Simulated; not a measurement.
# P12F2Na2, a composed functional: a self-consistent calculation at fixed positions

Program: an electronic-structure code (development build), plane waves with its own PAW datasets. The cell is a known structure type with other elements put in, at an estimated volume. It was generated, and needn't be a real material.

## Input

Lengths are in Å, energies in eV and positions fractional. Keys for the starting density, mixing and convergence are left out.

```yaml
crystal:
  lattice:
    - [5.632475, 0.0, 0.0]
    - [0.0, 5.632475, 0.0]
    - [0.0, 0.0, 9.442083]
  atoms:
    - { symbol: P, position: [0.2159, 0.3517, 0.1557] }
    - { symbol: P, position: [0.6483, 0.2159, 0.6557] }
    - { symbol: P, position: [0.7841, 0.6483, 0.1557] }
    - { symbol: P, position: [0.3517, 0.7841, 0.6557] }
    - { symbol: P, position: [0.7841, 0.6483, 0.8443] }
    - { symbol: P, position: [0.3517, 0.7841, 0.3443] }
    - { symbol: P, position: [0.2159, 0.3517, 0.8443] }
    - { symbol: P, position: [0.6483, 0.2159, 0.3443] }
    - { symbol: F, position: [0.0, 0.5, 0.0] }
    - { symbol: F, position: [0.5, 0.0, 0.5] }
    - { symbol: Na, position: [0.0, 0.0, 0.25] }
    - { symbol: Na, position: [0.0, 0.0, 0.75] }
    - { symbol: P, position: [0.7871, 0.1959, 0.0] }
    - { symbol: P, position: [0.8041, 0.7871, 0.5] }
    - { symbol: P, position: [0.2129, 0.8041, 0.0] }
    - { symbol: P, position: [0.1959, 0.2129, 0.5] }
kpoints:
  mp_grid: { grid: [3, 3, 2], shift: [0.0, 0.0, 0.5] }
magnetization:
  spin_polarized: false
scf:
  occupations: { method: fermi_dirac }
  lower_state_search: "off"
hamiltonian:
  pseudopotentials: { kind: paw }
  xc: { exchange: r2scan, correlation: pbe }
basis:
  ecutwfc: 500
```

## Result

- Free energy: -13677.0773 eV per cell, -854.8173 eV per atom (its zero depends on the PAW datasets)
- Energy extrapolated to zero smearing: -13676.9192 eV per cell
- Valence electrons: 92
- k-points at the start of the run: 3
- Spin: not polarised

Electrons near each atom are the smooth valence density's integral over a sphere (radii in Å: P 1.39, F 0.96, Na 1.40). The spheres may overlap, only waves up to 11 Å⁻¹ are summed, and the values aren't ionic charges.

| Atom | Electrons |
|---|---|
| P 1 | 4.04 |
| P 2 | 4.04 |
| P 3 | 4.04 |
| P 4 | 4.04 |
| P 5 | 4.04 |
| P 6 | 4.04 |
| P 7 | 4.04 |
| P 8 | 4.04 |
| F 9 | 6.85 |
| F 10 | 6.85 |
| Na 11 | 8.79 |
| Na 12 | 8.79 |
| P 13 | 3.99 |
| P 14 | 3.99 |
| P 15 | 3.99 |
| P 16 | 3.99 |

Long-wave Fourier components of the smooth valence density, as its integral over the cell times exp(-iG·r), in electrons:

| h k l | d, Å | Re | Im |
|---|---|---|---|
| 0 1 0 | 5.633 | 14.6 | 0.00 |
| 1 0 0 | 5.633 | 14.6 | 0.00 |
| 0 1 1 | 4.837 | -17.5 | 0.00 |
| 0 1 -1 | 4.837 | -17.5 | 0.00 |
| 1 0 1 | 4.837 | 17.5 | 0.00 |
| 1 0 -1 | 4.837 | 17.5 | 0.00 |
| 0 0 2 | 4.721 | -0.14 | 0.00 |
| 1 1 0 | 3.983 | 1.39 | 0.00 |
| 1 -1 0 | 3.983 | 1.39 | 0.00 |
| 1 1 1 | 3.670 | 0.35 | 0.00 |
| 1 1 -1 | 3.670 | 0.35 | 0.00 |
| 1 -1 1 | 3.670 | -0.35 | 0.00 |
| 1 -1 -1 | 3.670 | -0.35 | 0.00 |
| 0 1 2 | 3.618 | -10.4 | 0.00 |

This state isn't known to be the ground state.
